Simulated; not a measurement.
# HfSnNi2, PBE: a self-consistent calculation at fixed positions

Program: an electronic-structure code (development build), plane waves with its own PAW datasets. The cell is a crystal's, with a point defect. It was generated, and needn't be a real material.

## Input

Lengths are in Å, energies in eV and positions fractional. Keys for the starting density, mixing and convergence are left out.

```yaml
crystal:
  lattice:
    - [0.005051, 4.148334, -0.010808]
    - [4.16355, 0.005051, 0.00427]
    - [2.078789, 2.090642, -5.384591]
  atoms:
    - { symbol: Hf, position: [0.033994, 0.031174, 0.991084] }
    - { symbol: Sn, position: [0.348841, 0.369483, 0.255231] }
    - { symbol: Ni, position: [0.796749, 0.194541, 0.506648] }
    - { symbol: Ni, position: [0.216982, 0.72761, 0.46713] }
kpoints:
  mp_grid: { grid: [5, 5, 4], shift: [0.5, 0.5, 0.5] }
magnetization:
  spin_polarized: false
scf:
  occupations: { method: fermi_dirac }
  lower_state_search: "off"
hamiltonian:
  pseudopotentials: { kind: paw }
  xc: pbe
basis:
  ecutwfc: 420
```

## Result

- Free energy: -33421.8782 eV per cell, -8355.4696 eV per atom (its zero depends on the PAW datasets)
- Energy extrapolated to zero smearing: -33421.7952 eV per cell
- Valence electrons: 76
- k-points at the start of the run: 50
- Spin: not polarised

Electrons near each atom are the smooth valence density's integral over a sphere (radii in Å: Hf 1.40, Sn 1.40, Ni 1.38). The spheres may overlap, only waves up to 11 Å⁻¹ are summed, and the values aren't ionic charges.

| Atom | Electrons |
|---|---|
| Hf 1 | 23.51 |
| Sn 2 | 12.65 |
| Ni 3 | 17.50 |
| Ni 4 | 17.59 |

Long-wave Fourier components of the smooth valence density, as the integral over the cell of the density times exp(-iG·r), in electrons:

| h k l | d, Å | Re | Im |
|---|---|---|---|
| 0 0 1 | 5.381 | -10.5 | -12.9 |
| 0 1 0 | 3.886 | 15.7 | -10.3 |
| 0 1 1 | 3.880 | 13.3 | 4.29 |
| 1 0 1 | 3.877 | 0.62 | 2.37 |
| 1 0 0 | 3.864 | 21.1 | -12.5 |
| 1 1 1 | 2.942 | -1.06 | -11.8 |
| 1 -1 0 | 2.935 | 0.75 | 7.96 |
| 0 1 -1 | 2.720 | 15.5 | -9.77 |
| 1 0 2 | 2.720 | 33.0 | 5.58 |
| 0 1 2 | 2.715 | 18.0 | 2.16 |
| 1 0 -1 | 2.707 | 18.4 | -7.89 |
| 0 0 2 | 2.691 | 33.0 | 6.44 |
| 1 1 2 | 2.584 | 37.3 | -3.17 |
| 1 -1 1 | 2.582 | 37.9 | -10.9 |

This state isn't known to be the ground state. Spin polarisation was switched off, and a magnetic state may lie much lower.
